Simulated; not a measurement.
# Ga5RuLu2, PBE: a self-consistent calculation at fixed positions

Program: an electronic-structure code (development build), plane waves with its own PAW datasets. The cell is a crystal's, with a point defect. It was generated, and needn't be a real material.

## Input

Lengths are in Å, energies in eV and positions fractional. Keys for the starting density, mixing and convergence are left out.

```yaml
crystal:
  lattice:
    - [8.408262, -0.053348, 0.020818]
    - [-0.026674, 3.954317, 0.010319]
    - [0.010409, 0.010319, 4.027365]
  atoms:
    - { symbol: Ga, position: [0.023441, 0.476669, 0.493844] }
    - { symbol: Ga, position: [0.518424, 0.481903, 0.474937] }
    - { symbol: Ru, position: [0.256328, 0.930333, 0.469123] }
    - { symbol: Ga, position: [0.745428, 0.039505, 0.43857] }
    - { symbol: Ga, position: [0.246662, 0.434435, 0.042071] }
    - { symbol: Ga, position: [0.745038, 0.521321, 0.970302] }
    - { symbol: Lu, position: [0.016024, 0.040729, 0.04209] }
    - { symbol: Lu, position: [0.479637, 0.993993, 0.978969] }
kpoints:
  mp_grid: { grid: [2, 5, 5], shift: [0.5, 0.0, 0.0] }
magnetization:
  spin_polarized: false
scf:
  occupations: { method: methfessel_paxton, width: 0.0307 }
  lower_state_search: "off"
hamiltonian:
  pseudopotentials: { kind: paw }
  xc: pbe
basis:
  ecutwfc: 420
```

## Result

- Free energy: -54259.7716 eV per cell, -6782.4714 eV per atom (its zero depends on the PAW datasets)
- Energy extrapolated to zero smearing: -54259.7716 eV per cell
- Valence electrons: 131
- k-points at the start of the run: 25
- Spin: not polarised

Electrons near each atom are the smooth valence density's integral over a sphere (radii in Å: Ga 1.40, Ru 1.40, Lu 1.40). The spheres may overlap, only waves up to 11 Å⁻¹ are summed, and the values aren't ionic charges.

| Atom | Electrons |
|---|---|
| Ga 1 | 12.28 |
| Ga 2 | 12.20 |
| Ru 3 | 15.29 |
| Ga 4 | 12.13 |
| Ga 5 | 12.42 |
| Ga 6 | 12.10 |
| Lu 7 | 23.30 |
| Lu 8 | 23.17 |

Long-wave Fourier components of the smooth valence density, as its integral over the cell times exp(-iG·r), in electrons:

| h k l | d, Å | Re | Im |
|---|---|---|---|
| 1 0 0 | 8.408 | -1.04 | -8.46 |
| 2 0 0 | 4.204 | 15.9 | -5.17 |
| 0 0 1 | 4.027 | 17.1 | -11.7 |
| 0 1 0 | 3.954 | 19.4 | -7.24 |
| 1 0 1 | 3.639 | -2.88 | -8.18 |
| 1 0 -1 | 3.625 | 3.07 | 4.23 |
| 1 -1 0 | 3.596 | -2.40 | 0.85 |
| 1 1 0 | 3.560 | 0.34 | -11.2 |
| 2 0 1 | 2.916 | 13.2 | 6.43 |
| 2 0 -1 | 2.901 | 16.9 | 2.43 |
| 2 -1 0 | 2.899 | 17.2 | 11.9 |
| 2 1 0 | 2.861 | 12.8 | 1.48 |
| 0 1 1 | 2.829 | 14.2 | -9.90 |
| 0 1 -1 | 2.814 | 19.3 | -0.53 |

This state isn't known to be the ground state.
